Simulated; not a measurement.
# Zn3Au, a composed functional: a self-consistent calculation at fixed positions

Program: an electronic-structure code (development build), plane waves with its own PAW datasets. The cell is a known structure type with other elements put in, at an estimated volume. It was generated, and needn't be a real material.

## Input

Lengths are in Å, energies in eV and positions fractional. Keys for the starting density, mixing and convergence are left out.

```yaml
crystal:
  lattice:
    - [4.18352, 0.0, 0.0]
    - [0.0, 4.18352, 0.0]
    - [0.0, 0.0, 3.946717]
  atoms:
    - { symbol: Zn, position: [0.0, 0.5, 0.5] }
    - { symbol: Zn, position: [0.5, 0.0, 0.5] }
    - { symbol: Au, position: [0.0, 0.0, 0.0] }
    - { symbol: Zn, position: [0.5, 0.5, 0.0] }
kpoints:
  mp_grid: { grid: [4, 4, 5], shift: [0.0, 0.0, 0.5] }
magnetization:
  spin_polarized: false
scf:
  occupations: { method: fermi_dirac }
  lower_state_search: "off"
hamiltonian:
  pseudopotentials: { kind: paw }
  xc: { exchange: { pbe: 0.45, rpw86: 0.55 }, correlation: pbe }
basis:
  ecutwfc: 420
```

## Result

- Free energy: -23198.9515 eV per cell, -5799.7379 eV per atom (its zero depends on the PAW datasets)
- Energy extrapolated to zero smearing: -23198.9280 eV per cell
- Valence electrons: 55
- k-points at the start of the run: 18
- Spin: not polarised

Electrons near each atom are the smooth valence density's integral over a sphere (radii in Å: Zn 1.40, Au 1.40). The spheres may overlap, only waves up to 11 Å⁻¹ are summed, and the values aren't ionic charges.

| Atom | Electrons |
|---|---|
| Zn 1 | 11.06 |
| Zn 2 | 11.06 |
| Au 3 | 17.72 |
| Zn 4 | 11.03 |

Long-wave Fourier components of the smooth valence density, as its integral over the cell times exp(-iG·r), in electrons:

| h k l | d, Å | Re | Im |
|---|---|---|---|
| 0 1 0 | 4.184 | 4.86 | 0.00 |
| 1 0 0 | 4.184 | 4.86 | 0.00 |
| 0 0 1 | 3.947 | 4.64 | 0.00 |
| 1 1 0 | 2.958 | 3.22 | 0.00 |
| 1 -1 0 | 2.958 | 3.22 | 0.00 |
| 0 1 1 | 2.871 | 3.04 | 0.00 |
| 0 1 -1 | 2.871 | 3.04 | 0.00 |
| 1 0 1 | 2.871 | 3.04 | 0.00 |
| 1 0 -1 | 2.871 | 3.04 | 0.00 |
| 1 1 1 | 2.367 | 30.7 | 0.00 |
| 1 1 -1 | 2.367 | 30.7 | 0.00 |
| 1 -1 1 | 2.367 | 30.7 | 0.00 |
| 1 -1 -1 | 2.367 | 30.7 | 0.00 |
| 0 2 0 | 2.092 | 27.4 | 0.00 |

This state isn't known to be the ground state.
